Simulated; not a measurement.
# Nb2S2C, a composed functional: a self-consistent calculation at fixed positions

Program: an electronic-structure code (development build), plane waves with its own PAW datasets. The cell is strained, with displaced atoms. It was generated, and needn't be a real material.

## Input

Lengths are in Å, energies in eV and positions fractional. Keys for the starting density, mixing and convergence are left out.

```yaml
crystal:
  lattice:
    - [1.628102, 2.86091, 0.00623]
    - [-1.602402, 2.846071, -0.017727]
    - [0.053546, -1.919537, 8.600447]
  atoms:
    - { symbol: Nb, position: [0.382494, 0.341677, 0.134797] }
    - { symbol: Nb, position: [0.622523, 0.641387, 0.877208] }
    - { symbol: S, position: [0.232519, 0.24384, 0.688401] }
    - { symbol: S, position: [0.764555, 0.759899, 0.318448] }
    - { symbol: C, position: [0.981639, 0.987726, 0.000516] }
kpoints:
  mp_grid: { grid: [4, 4, 1], shift: [0, 0, 0] }
magnetization:
  spin_polarized: false
scf:
  occupations: { method: fermi_dirac }
hamiltonian:
  pseudopotentials: { kind: paw }
  xc: { preset: r2scan0, exx: 0.315 }
basis:
  ecutwfc: 500
```

## Result

The hybrid ran on the mesh above. Its free energy and density were then corrected to a 6×6×2 mesh, by adding the change that an r2SCAN run showed between the two meshes.

- Free energy: -11192.2082 eV per cell, -2238.4416 eV per atom (its zero depends on the PAW datasets)
- Valence electrons: 42
- k-points at the start of the run: 10
- Spin: not polarised

Electrons near each atom are the smooth valence density's integral over a sphere (radii in Å: Nb 1.40, S 1.32, C 1.06). The spheres may overlap, only waves up to 11 Å⁻¹ are summed, and the values aren't ionic charges.

| Atom | Electrons |
|---|---|
| Nb 1 | 11.68 |
| Nb 2 | 11.73 |
| S 3 | 5.45 |
| S 4 | 5.50 |
| C 5 | 4.17 |

Long-wave Fourier components of the smooth valence density, as its integral over the cell times exp(-iG·r), in electrons:

| h k l | d, Å | Re | Im |
|---|---|---|---|
| 0 0 1 | 8.596 | 15.7 | -0.53 |
| 0 0 2 | 4.298 | -3.19 | 0.27 |
| 0 0 3 | 2.865 | -2.73 | 0.77 |
| 1 1 -1 | 2.837 | -6.69 | -0.29 |
| 1 0 0 | 2.809 | -6.39 | 0.42 |
| 1 1 0 | 2.784 | -3.93 | 0.38 |
| 0 1 0 | 2.779 | -4.76 | -0.20 |
| 1 0 -1 | 2.751 | -2.21 | 0.13 |
| 0 1 -1 | 2.745 | 0.17 | 0.34 |
| 1 1 -2 | 2.613 | -5.88 | -0.71 |
| 1 0 1 | 2.596 | -5.70 | 0.80 |
| 0 1 1 | 2.555 | -5.46 | -0.14 |
| 1 1 1 | 2.492 | 10.3 | 0.33 |
| 0 1 -2 | 2.476 | 13.0 | 1.37 |

This state isn't known to be the ground state.
